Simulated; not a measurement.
# Pd8Bi8, PBE: a self-consistent calculation at fixed positions

Program: an electronic-structure code (development build), plane waves with its own PAW datasets. The cell matches entry 9012856 of the Crystallography Open Database, at 1.036 times its volume per atom.

## Input

Lengths are in Å, energies in eV and positions fractional. Keys for the starting density, mixing and convergence are left out.

```yaml
crystal:
  lattice:
    - [4.404655, 3.643819, 0.0]
    - [4.404655, -3.643819, 0.0]
    - [0.0, 0.0, -10.787282]
  atoms:
    - { symbol: Pd, position: [0.108, 0.892, 0.725] }
    - { symbol: Pd, position: [0.892, 0.108, 0.225] }
    - { symbol: Pd, position: [0.65, 0.35, 0.725] }
    - { symbol: Pd, position: [0.35, 0.65, 0.225] }
    - { symbol: Pd, position: [0.399, 0.149, 0.553] }
    - { symbol: Pd, position: [0.601, 0.851, 0.053] }
    - { symbol: Pd, position: [0.851, 0.601, 0.553] }
    - { symbol: Pd, position: [0.149, 0.399, 0.053] }
    - { symbol: Bi, position: [0.108, 0.892, 0.0] }
    - { symbol: Bi, position: [0.892, 0.108, 0.5] }
    - { symbol: Bi, position: [0.65, 0.35, 0.0] }
    - { symbol: Bi, position: [0.35, 0.65, 0.5] }
    - { symbol: Bi, position: [0.399, 0.149, 0.278] }
    - { symbol: Bi, position: [0.601, 0.851, 0.778] }
    - { symbol: Bi, position: [0.851, 0.601, 0.278] }
    - { symbol: Bi, position: [0.149, 0.399, 0.778] }
kpoints:
  mp_grid: { grid: [3, 3, 2], shift: [0.0, 0.0, 0.5] }
magnetization:
  spin_polarized: false
scf:
  occupations: { method: gaussian, width: 0.0179 }
  lower_state_search: "off"
hamiltonian:
  pseudopotentials: { kind: paw }
  xc: pbe
basis:
  ecutwfc: 420
```

## Result

- Free energy: -154959.3932 eV per cell, -9684.9621 eV per atom (its zero depends on the PAW datasets)
- Energy extrapolated to zero smearing: -154959.3913 eV per cell
- Valence electrons: 264
- k-points at the start of the run: 4
- Spin: not polarised

Electrons near each atom are the smooth valence density's integral over a sphere (radii in Å: Pd 1.40, Bi 1.40). The spheres may overlap, only waves up to 11 Å⁻¹ are summed, and the values aren't ionic charges.

| Atom | Electrons |
|---|---|
| Pd 1 | 17.29 |
| Pd 2 | 17.29 |
| Pd 3 | 17.31 |
| Pd 4 | 17.31 |
| Pd 5 | 17.29 |
| Pd 6 | 17.29 |
| Pd 7 | 17.29 |
| Pd 8 | 17.29 |
| Bi 9 | 12.83 |
| Bi 10 | 12.83 |
| Bi 11 | 12.81 |
| Bi 12 | 12.81 |
| Bi 13 | 12.81 |
| Bi 14 | 12.81 |
| Bi 15 | 12.81 |
| Bi 16 | 12.81 |

Long-wave Fourier components of the smooth valence density, as its integral over the cell times exp(-iG·r), in electrons:

| h k l | d, Å | Re | Im |
|---|---|---|---|
| 0 1 0 | 5.615 | -1.23 | 0.00 |
| 1 0 0 | 5.615 | -1.23 | 0.00 |
| 0 0 2 | 5.394 | -7.37 | -41.4 |
| 0 1 1 | 4.981 | 2.76 | 3.68 |
| 0 1 -1 | 4.981 | -2.76 | 3.68 |
| 1 0 1 | 4.981 | -2.76 | -3.68 |
| 1 0 -1 | 4.981 | 2.76 | -3.68 |
| 1 1 0 | 4.405 | 4.56 | 0.00 |
| 0 1 2 | 3.890 | -1.87 | 0.56 |
| 0 1 -2 | 3.890 | -1.87 | -0.56 |
| 1 0 2 | 3.890 | -1.87 | 0.56 |
| 1 0 -2 | 3.890 | -1.87 | -0.56 |
| 1 -1 0 | 3.644 | -4.42 | 0.00 |
| 1 -1 1 | 3.452 | 30.4 | 28.0 |

This state isn't known to be the ground state.
